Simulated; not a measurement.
# As4Ru2, r2SCAN: a self-consistent calculation at fixed positions

Program: an electronic-structure code (development build), plane waves with its own PAW datasets. The cell is a known structure type with other elements put in, at an estimated volume. It was generated, and needn't be a real material.

## Input

Lengths are in Å, energies in eV and positions fractional. Keys for the starting density, mixing and convergence are left out.

```yaml
crystal:
  lattice:
    - [-2.9868087, 2.9868087, 2.66143316]
    - [2.9868087, -2.9868087, 2.66143316]
    - [2.9868087, 2.9868087, -2.66143316]
  atoms:
    - { symbol: As, position: [0.665, 0.165, 0.83] }
    - { symbol: As, position: [0.165, 0.335, 0.5] }
    - { symbol: As, position: [0.335, 0.835, 0.17] }
    - { symbol: As, position: [0.835, 0.665, 0.5] }
    - { symbol: Ru, position: [0.25, 0.25, 0.0] }
    - { symbol: Ru, position: [0.75, 0.75, 0.0] }
kpoints:
  mp_grid: { grid: [5, 5, 4], shift: [0.0, 0.0, 0.0] }
magnetization:
  spin_polarized: false
scf:
  occupations: { method: tetrahedron }
  lower_state_search: "off"
hamiltonian:
  pseudopotentials: { kind: paw }
  xc: r2scan
basis:
  ecutwfc: 500
```

## Result

- Free energy: -31239.2467 eV per cell, -5206.5411 eV per atom (its zero depends on the PAW datasets)
- Valence electrons: 92
- k-points at the start of the run: 33
- Spin: not polarised

Electrons near each atom are the smooth valence density's integral over a sphere (radii in Å: As 1.40, Ru 1.40). The spheres may overlap, only waves up to 11 Å⁻¹ are summed, and the values aren't ionic charges.

| Atom | Electrons |
|---|---|
| As 1 | 14.15 |
| As 2 | 14.15 |
| As 3 | 14.15 |
| As 4 | 14.15 |
| Ru 5 | 15.51 |
| Ru 6 | 15.51 |

Long-wave Fourier components of the smooth valence density, as its integral over the cell times exp(-iG·r), in electrons:

| h k l | d, Å | Re | Im |
|---|---|---|---|
| 0 0 1 | 4.224 | 12.1 | 0.00 |
| 1 -1 0 | 4.224 | 12.1 | 0.00 |
| 1 -1 1 | 2.987 | 0.12 | 0.00 |
| 1 -1 -1 | 2.987 | 0.12 | 0.00 |
| 1 1 -1 | 2.661 | 19.6 | 0.00 |
| 0 1 1 | 2.388 | 25.5 | 0.00 |
| 0 1 -2 | 2.388 | -25.5 | 0.00 |
| 1 0 1 | 2.388 | -25.5 | 0.00 |
| 1 0 -2 | 2.388 | 25.5 | 0.00 |
| 1 -2 0 | 2.388 | -25.5 | 0.00 |
| 1 -2 1 | 2.388 | 25.5 | 0.00 |
| 2 -1 0 | 2.388 | 25.5 | 0.00 |
| 2 -1 -1 | 2.388 | -25.5 | 0.00 |
| 0 2 -1 | 2.252 | -22.2 | 0.00 |

This state isn't known to be the ground state.
